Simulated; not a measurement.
# Sb4Nd3Pt6, PBE: a self-consistent calculation at fixed positions

Program: an electronic-structure code (development build), plane waves with its own PAW datasets. The cell is a crystal's, with a point defect. It was generated, and needn't be a real material.

## Input

Lengths are in Å, energies in eV and positions fractional. Keys for the starting density, mixing and convergence are left out.

```yaml
crystal:
  lattice:
    - [-0.02096, 4.352291, 0.011413]
    - [8.232708, -2.216278, 0.013962]
    - [-1.823353, 2.163482, -8.055073]
  atoms:
    - { symbol: Sb, position: [0.335666, 0.144998, 0.386272] }
    - { symbol: Sb, position: [0.611145, 0.87678, 0.617036] }
    - { symbol: Nd, position: [0.124395, 0.606772, 0.286023] }
    - { symbol: Nd, position: [0.805266, 0.352353, 0.711643] }
    - { symbol: Nd, position: [0.441791, 0.957564, 0.008684] }
    - { symbol: Pt, position: [0.188479, 0.050096, 0.729983] }
    - { symbol: Pt, position: [0.869464, 0.931097, 0.281084] }
    - { symbol: Pt, position: [0.440329, 0.612636, 0.869691] }
    - { symbol: Pt, position: [0.596065, 0.409487, 0.121575] }
    - { symbol: Pt, position: [0.006661, 0.71875, 0.714652] }
    - { symbol: Pt, position: [0.939954, 0.293671, 0.289601] }
    - { symbol: Sb, position: [0.123162, 0.321939, 0.974282] }
    - { symbol: Sb, position: [0.781806, 0.669774, 0.065971] }
kpoints:
  mp_grid: { grid: [5, 3, 3], shift: [0.0, 0.0, 0.5] }
magnetization:
  spin_polarized: false
scf:
  occupations: { method: fermi_dirac }
  lower_state_search: "off"
hamiltonian:
  pseudopotentials: { kind: paw }
  xc: pbe
basis:
  ecutwfc: 420
```

## Result

- Free energy: -123070.4765 eV per cell, -9466.9597 eV per atom (its zero depends on the PAW datasets)
- Energy extrapolated to zero smearing: -123069.5708 eV per cell
- Valence electrons: 210
- k-points at the start of the run: 23
- Spin: not polarised

Electrons near each atom are the smooth valence density's integral over a sphere (radii in Å: Sb 1.40, Nd 1.40, Pt 1.40). The spheres may overlap, only waves up to 11 Å⁻¹ are summed, and the values aren't ionic charges.

| Atom | Electrons |
|---|---|
| Sb 1 | 13.23 |
| Sb 2 | 13.25 |
| Nd 3 | 11.78 |
| Nd 4 | 11.54 |
| Nd 5 | 11.56 |
| Pt 6 | 17.10 |
| Pt 7 | 17.14 |
| Pt 8 | 17.29 |
| Pt 9 | 17.54 |
| Pt 10 | 17.06 |
| Pt 11 | 17.14 |
| Sb 12 | 13.53 |
| Sb 13 | 13.86 |

Long-wave Fourier components of the smooth valence density, as its integral over the cell times exp(-iG·r), in electrons:

| h k l | d, Å | Re | Im |
|---|---|---|---|
| 0 0 1 | 8.056 | 22.5 | -2.89 |
| 0 1 0 | 8.017 | -3.07 | 3.51 |
| 0 1 -1 | 6.442 | -8.06 | -2.52 |
| 0 1 1 | 5.141 | -50.8 | 9.84 |
| 1 -1 1 | 4.129 | 17.6 | -0.45 |
| 1 0 0 | 4.118 | 13.9 | 4.07 |
| 0 0 2 | 4.028 | -36.8 | -3.42 |
| 1 -1 0 | 4.023 | 10.0 | -6.67 |
| 0 2 0 | 4.009 | -4.27 | 7.15 |
| 1 0 1 | 3.993 | 1.42 | -7.67 |
| 0 1 -2 | 3.970 | -18.5 | -4.04 |
| 0 2 -1 | 3.956 | -6.82 | 5.16 |
| 1 -2 1 | 3.415 | -27.6 | -8.50 |
| 1 0 -1 | 3.409 | -28.9 | 9.00 |

This state isn't known to be the ground state.
